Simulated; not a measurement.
# Ru2O4, PBE: a self-consistent calculation at fixed positions

Program: an electronic-structure code (development build), plane waves with its own PAW datasets. The cell is strained, with displaced atoms. It was generated, and needn't be a real material.

## Input

Lengths are in Å, energies in eV and positions fractional. Keys for the starting density, mixing and convergence are left out.

```yaml
crystal:
  lattice:
    - [4.536977, 0.042974, 0.015238]
    - [0.042974, 4.661969, -0.058694]
    - [0.010521, -0.040526, 3.235603]
  atoms:
    - { symbol: Ru, position: [0.002589, 0.010099, 0.965489], spin: 2.0 }
    - { symbol: Ru, position: [0.497106, 0.481887, 0.504896], spin: 2.0 }
    - { symbol: O, position: [0.332254, 0.286931, 0.01717] }
    - { symbol: O, position: [0.229552, 0.846032, 0.477312] }
    - { symbol: O, position: [0.717772, 0.73502, 0.017813] }
    - { symbol: O, position: [0.813494, 0.22746, 0.480228] }
kpoints:
  mp_grid: { grid: [4, 4, 6], shift: [0.0, 0.0, 0.5] }
magnetization:
  spin_polarized: true
scf:
  occupations: { method: fermi_dirac }
hamiltonian:
  pseudopotentials: { kind: paw }
  xc: pbe
basis:
  ecutwfc: 420
```

## Result

- Free energy: -14022.2116 eV per cell, -2337.0353 eV per atom (its zero depends on the PAW datasets)
- Energy extrapolated to zero smearing: -14022.1355 eV per cell
- Valence electrons: 56
- k-points at the start of the run: 48
- Spin: collinear, with every site's spin moment under 0.01 μB

Electrons near each atom are the smooth valence density's integral over a sphere (radii in Å: Ru 1.40, O 0.95). The spheres may overlap, only waves up to 11 Å⁻¹ are summed, and the values aren't ionic charges.

| Atom | Electrons |
|---|---|
| Ru 1 | 15.57 |
| Ru 2 | 15.44 |
| O 3 | 5.67 |
| O 4 | 5.62 |
| O 5 | 5.63 |
| O 6 | 5.70 |

Long-wave Fourier components of the smooth valence density, as the integral over the cell of the density times exp(-iG·r), in electrons:

| h k l | d, Å | Re | Im |
|---|---|---|---|
| 0 1 0 | 4.660 | 2.10 | -2.95 |
| 1 0 0 | 4.536 | -0.95 | -0.22 |
| 1 1 0 | 3.282 | 21.0 | -0.95 |
| 0 0 1 | 3.235 | -0.24 | 0.24 |
| 1 -1 0 | 3.220 | 21.6 | -2.01 |
| 0 1 -1 | 2.689 | 12.5 | -0.11 |
| 1 0 1 | 2.643 | 11.7 | 2.30 |
| 0 1 1 | 2.627 | 12.4 | 2.47 |
| 1 0 -1 | 2.625 | 11.7 | -0.85 |
| 0 2 0 | 2.330 | 2.87 | 4.04 |
| 1 1 -1 | 2.318 | -12.5 | 0.83 |
| 1 -1 1 | 2.308 | 12.0 | 2.71 |
| 1 1 1 | 2.289 | -12.5 | 3.91 |
| 2 0 0 | 2.268 | 3.27 | 3.26 |

This state isn't known to be the ground state.
